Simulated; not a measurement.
# Pd4As4Se4, a composed functional: a self-consistent calculation at fixed positions

Program: an electronic-structure code (development build), plane waves with its own PAW datasets. The cell is strained, with displaced atoms. It was generated, and needn't be a real material.

## Input

Lengths are in Å, energies in eV and positions fractional. Keys for the starting density, mixing and convergence are left out.

```yaml
crystal:
  lattice:
    - [5.881322, -0.002246, -0.03772]
    - [-0.002246, 6.130553, 0.103219]
    - [-0.03772, 0.103219, 6.126371]
  atoms:
    - { symbol: Pd, position: [0.98939, 0.000614, 0.005666] }
    - { symbol: Pd, position: [0.509119, 0.002075, 0.47746] }
    - { symbol: Pd, position: [0.496795, 0.499225, 0.006038] }
    - { symbol: Pd, position: [0.004983, 0.494912, 0.488323] }
    - { symbol: As, position: [0.614254, 0.626636, 0.622466] }
    - { symbol: As, position: [0.883819, 0.37854, 0.107045] }
    - { symbol: As, position: [0.102849, 0.885504, 0.396432] }
    - { symbol: As, position: [0.387089, 0.099666, 0.898322] }
    - { symbol: Se, position: [0.403464, 0.37785, 0.361652] }
    - { symbol: Se, position: [0.110062, 0.616763, 0.882263] }
    - { symbol: Se, position: [0.885403, 0.123499, 0.622381] }
    - { symbol: Se, position: [0.621131, 0.861158, 0.115535] }
kpoints:
  mp_grid: { grid: [3, 3, 3], shift: [0.0, 0.0, 0.5] }
magnetization:
  spin_polarized: false
scf:
  occupations: { method: fermi_dirac }
  lower_state_search: "off"
hamiltonian:
  pseudopotentials: { kind: paw }
  xc: { exchange: r2scan, correlation: pbesol }
basis:
  ecutwfc: 500
```

## Result

- Free energy: -69396.2599 eV per cell, -5783.0217 eV per atom (its zero depends on the PAW datasets)
- Energy extrapolated to zero smearing: -69396.1724 eV per cell
- Valence electrons: 196
- k-points at the start of the run: 14
- Spin: not polarised

Electrons near each atom are the smooth valence density's integral over a sphere (radii in Å: Pd 1.40, As 1.40, Se 1.40). The spheres may overlap, only waves up to 11 Å⁻¹ are summed, and the values aren't ionic charges.

| Atom | Electrons |
|---|---|
| Pd 1 | 17.55 |
| Pd 2 | 17.50 |
| Pd 3 | 17.64 |
| Pd 4 | 17.46 |
| As 5 | 14.01 |
| As 6 | 14.16 |
| As 7 | 14.09 |
| As 8 | 14.05 |
| Se 9 | 15.25 |
| Se 10 | 15.20 |
| Se 11 | 15.24 |
| Se 12 | 15.33 |

Long-wave Fourier components of the smooth valence density, as its integral over the cell times exp(-iG·r), in electrons:

| h k l | d, Å | Re | Im |
|---|---|---|---|
| 0 1 0 | 6.128 | 0.35 | 0.99 |
| 0 0 1 | 6.123 | 2.84 | -4.61 |
| 1 0 0 | 5.881 | 0.08 | 4.08 |
| 0 1 1 | 4.406 | -3.59 | 2.55 |
| 1 0 -1 | 4.268 | -1.14 | -6.13 |
| 0 1 -1 | 4.260 | 0.51 | 1.55 |
| 1 -1 0 | 4.244 | 1.21 | 3.83 |
| 1 1 0 | 4.242 | 0.45 | 1.50 |
| 1 0 1 | 4.215 | -1.54 | 5.24 |
| 1 -1 -1 | 3.542 | 16.9 | 4.06 |
| 1 1 1 | 3.511 | 15.6 | 1.63 |
| 1 1 -1 | 3.464 | 10.4 | -3.89 |
| 1 -1 1 | 3.436 | 13.0 | -2.83 |
| 0 2 0 | 3.064 | 52.0 | 0.75 |

This state isn't known to be the ground state.
